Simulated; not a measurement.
# Ba2Ti2O6, r2SCAN +U: a self-consistent calculation at fixed positions

Program: an electronic-structure code (development build), plane waves with its own PAW datasets. The cell matches entry 2100862 of the Crystallography Open Database, at 0.998 times its volume per atom.

## Input

Lengths are in Å, energies in eV and positions fractional. Keys for the starting density, mixing and convergence are left out.

```yaml
crystal:
  lattice:
    - [4.00339009, 4.00339009, 0.0]
    - [4.00339009, -4.00339009, 0.0]
    - [0.0, 0.0, 4.00339009]
  atoms:
    - { symbol: Ba, position: [0.0, 0.5, 0.5] }
    - { symbol: Ba, position: [0.5, 0.0, 0.5] }
    - { symbol: Ti, position: [0.0, 0.0, 0.0] }
    - { symbol: Ti, position: [0.5, 0.5, 0.0] }
    - { symbol: O, position: [0.25, 0.25, 0.0] }
    - { symbol: O, position: [0.75, 0.75, 0.0] }
    - { symbol: O, position: [0.25, 0.75, 0.0] }
    - { symbol: O, position: [0.75, 0.25, 0.0] }
    - { symbol: O, position: [0.0, 0.0, 0.5] }
    - { symbol: O, position: [0.5, 0.5, 0.5] }
kpoints:
  mp_grid: { grid: [3, 3, 5], shift: [0.0, 0.0, 0.5] }
magnetization:
  spin_polarized: false
scf:
  occupations: { method: fermi_dirac }
hamiltonian:
  pseudopotentials: { kind: paw }
  xc: r2scan
  hubbard:
    projectors: all-electron-ortho-atomic
    sites: [{ species: Ti, l: d, u_eff: 3.26 }]
basis:
  ecutwfc: 500
```

## Result

- Free energy: -20362.0732 eV per cell, -2036.2073 eV per atom (its zero depends on the PAW datasets)
- Energy extrapolated to zero smearing: -20362.0732 eV per cell
- Valence electrons: 80
- k-points at the start of the run: 9
- Spin: not polarised

Electrons near each atom are the smooth valence density's integral over a sphere (radii in Å: Ba 1.40, Ti 1.40, O 0.95). The spheres may overlap, only waves up to 11 Å⁻¹ are summed, and the values aren't ionic charges.

| Atom | Electrons |
|---|---|
| Ba 1 | 7.45 |
| Ba 2 | 7.45 |
| Ti 3 | 11.53 |
| Ti 4 | 11.53 |
| O 5 | 5.76 |
| O 6 | 5.76 |
| O 7 | 5.76 |
| O 8 | 5.76 |
| O 9 | 5.76 |
| O 10 | 5.76 |

Eigenvalues of the Hubbard occupation matrices (for one spin):

- Ti 3 3d: 0.17 0.17 0.17 0.28 0.28
- Ti 4 3d: 0.17 0.17 0.17 0.28 0.28

Long-wave Fourier components of the smooth valence density, as its integral over the cell times exp(-iG·r), in electrons:

| h k l | d, Å | Re | Im |
|---|---|---|---|
| 0 0 1 | 4.003 | 16.9 | 0.00 |
| 1 1 0 | 4.003 | 16.9 | 0.00 |
| 1 -1 0 | 4.003 | 16.9 | 0.00 |
| 0 2 0 | 2.831 | 10.8 | 0.00 |
| 1 1 1 | 2.831 | 10.8 | 0.00 |
| 1 1 -1 | 2.831 | 10.8 | 0.00 |
| 1 -1 1 | 2.831 | 10.8 | 0.00 |
| 1 -1 -1 | 2.831 | 10.8 | 0.00 |
| 2 0 0 | 2.831 | 10.8 | 0.00 |
| 0 2 1 | 2.311 | -14.4 | 0.00 |
| 0 2 -1 | 2.311 | -14.4 | 0.00 |
| 2 0 1 | 2.311 | -14.4 | 0.00 |
| 2 0 -1 | 2.311 | -14.4 | 0.00 |
| 0 0 2 | 2.002 | 29.7 | 0.00 |

This state isn't known to be the ground state.
